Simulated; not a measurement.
# F6VHf, PBE +U: a self-consistent calculation at fixed positions

Program: an electronic-structure code (development build), plane waves with its own PAW datasets. The cell is strained, with displaced atoms. It was generated, and needn't be a real material.

## Input

Lengths are in Å, energies in eV and positions fractional. Keys for the starting density, mixing and convergence are left out.

```yaml
crystal:
  lattice:
    - [-0.002117, 3.991467, 4.000722]
    - [4.005366, -0.000679, 3.999283]
    - [3.995908, 3.98057, 0.008779]
  atoms:
    - { symbol: F, position: [0.25854, 0.230244, 0.750769] }
    - { symbol: F, position: [0.772018, 0.741703, 0.23995] }
    - { symbol: F, position: [0.754535, 0.241321, 0.23489] }
    - { symbol: F, position: [0.251556, 0.739569, 0.746755] }
    - { symbol: F, position: [0.237733, 0.740625, 0.258728] }
    - { symbol: F, position: [0.755336, 0.264076, 0.75662] }
    - { symbol: V, position: [0.497857, 0.495902, 0.512336], spin: 2.0 }
    - { symbol: Hf, position: [0.013989, 0.992546, 0.999351] }
kpoints:
  mp_grid: { grid: [4, 4, 4], shift: [0.5, 0.0, 0.5] }
magnetization:
  spin_polarized: true
scf:
  occupations: { method: fermi_dirac }
hamiltonian:
  pseudopotentials: { kind: paw }
  xc: pbe
  hubbard:
    projectors: atomic
    sites: [{ species: V, l: d, u_eff: 1.7 }]
    double_counting: amf
basis:
  ecutwfc: 420
```

## Result

- Free energy: -23493.8870 eV per cell, -2936.7359 eV per atom (its zero depends on the PAW datasets)
- Energy extrapolated to zero smearing: -23493.8870 eV per cell
- Valence electrons: 81
- k-points at the start of the run: 32
- Spin: collinear
- Total spin moment of the cell: about 3.0 μB

Electrons near each atom are the smooth valence density's integral over a sphere (radii in Å: F 0.96, V 1.40, Hf 1.40). The spheres may overlap, only waves up to 11 Å⁻¹ are summed, and the values aren't ionic charges. The spin moments are the program's own, from other spheres that don't overlap.

| Atom | Electrons | Spin moment, μB |
|---|---|---|
| F 1 | 6.80 | 0.01 |
| F 2 | 6.78 | 0.01 |
| F 3 | 6.78 | 0.01 |
| F 4 | 6.79 | 0.02 |
| F 5 | 6.80 | 0.01 |
| F 6 | 6.78 | 0.02 |
| V 7 | 12.50 | 2.05 |
| Hf 8 | 24.81 | 0.02 |

Eigenvalues of the Hubbard occupation matrices (spin up; spin down):

- V 7 3d: 0.21 0.22 0.98 0.98 0.98; 0.08 0.09 0.09 0.21 0.23

Long-wave Fourier components of the smooth valence density, as its integral over the cell times exp(-iG·r), in electrons:

| h k l | d, Å | Re | Im |
|---|---|---|---|
| 1 0 0 | 4.618 | 12.1 | -1.98 |
| 0 1 0 | 4.616 | 10.2 | 0.77 |
| 1 1 1 | 4.615 | 13.2 | -0.37 |
| 0 0 1 | 4.601 | 11.6 | 0.92 |
| 0 1 1 | 4.002 | 42.0 | -0.28 |
| 1 1 0 | 3.996 | 42.0 | 0.26 |
| 1 0 1 | 3.986 | 41.9 | -2.32 |
| 1 2 1 | 2.830 | 14.1 | -3.38 |
| 1 -1 0 | 2.828 | 13.8 | -3.83 |
| 2 1 1 | 2.826 | 14.2 | -0.45 |
| 1 0 -1 | 2.825 | 14.1 | 2.10 |
| 1 1 2 | 2.820 | 14.2 | -1.67 |
| 0 1 -1 | 2.818 | 14.0 | 0.59 |
| 0 2 1 | 2.414 | 6.41 | 1.75 |

This state isn't known to be the ground state.
